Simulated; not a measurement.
# PdLi2O2, PBE: a self-consistent calculation at fixed positions

Program: an electronic-structure code (development build), plane waves with its own PAW datasets. The cell is strained, with displaced atoms. It was generated, and needn't be a real material.

## Input

Lengths are in Å, energies in eV and positions fractional. Keys for the starting density, mixing and convergence are left out.

```yaml
crystal:
  lattice:
    - [-0.036879, 2.963951, -0.030467]
    - [3.666723, -0.046362, -0.045469]
    - [1.871783, 1.506691, -4.502284]
  atoms:
    - { symbol: Pd, position: [0.00997, 0.009803, 0.979494] }
    - { symbol: Li, position: [0.242094, 0.235607, 0.477533] }
    - { symbol: Li, position: [0.762001, 0.725874, 0.537612] }
    - { symbol: O, position: [0.619169, 0.145257, 0.725925] }
    - { symbol: O, position: [0.356571, 0.842682, 0.284041] }
kpoints:
  mp_grid: { grid: [6, 5, 4], shift: [0.0, 0.0, 0.0] }
magnetization:
  spin_polarized: false
scf:
  occupations: { method: fermi_dirac }
  lower_state_search: "off"
hamiltonian:
  pseudopotentials: { kind: paw }
  xc: pbe
basis:
  ecutwfc: 420
```

## Result

- Free energy: -8517.6238 eV per cell, -1703.5248 eV per atom (its zero depends on the PAW datasets)
- Energy extrapolated to zero smearing: -8517.6237 eV per cell
- Valence electrons: 36
- k-points at the start of the run: 62
- Spin: not polarised

Electrons near each atom are the smooth valence density's integral over a sphere (radii in Å: Pd 1.40, Li 1.40, O 0.95). The spheres may overlap, only waves up to 11 Å⁻¹ are summed, and the values aren't ionic charges.

| Atom | Electrons |
|---|---|
| Pd 1 | 18.20 |
| Li 2 | 4.24 |
| Li 3 | 4.17 |
| O 4 | 5.90 |
| O 5 | 5.76 |

Long-wave Fourier components of the smooth valence density, as the integral over the cell of the density times exp(-iG·r), in electrons:

| h k l | d, Å | Re | Im |
|---|---|---|---|
| 0 0 1 | 4.463 | 7.95 | 2.12 |
| 0 1 1 | 3.421 | 18.6 | 0.84 |
| 0 1 0 | 3.360 | 17.8 | -0.56 |
| 1 0 1 | 2.830 | 5.04 | 0.58 |
| 1 0 0 | 2.794 | 5.46 | -1.14 |
| 0 1 2 | 2.339 | 3.80 | 1.97 |
| 1 -1 0 | 2.333 | 5.11 | -0.74 |
| 0 1 -1 | 2.281 | 2.82 | -2.02 |
| 1 1 1 | 2.276 | 4.92 | -0.35 |
| 0 0 2 | 2.231 | 4.95 | 2.36 |
| 1 0 2 | 2.122 | 15.3 | 1.56 |
| 1 0 -1 | 2.077 | 13.7 | -0.92 |
| 1 -1 1 | 2.068 | 6.83 | 1.55 |
| 1 -1 -1 | 2.067 | 5.15 | -0.70 |

This state isn't known to be the ground state.
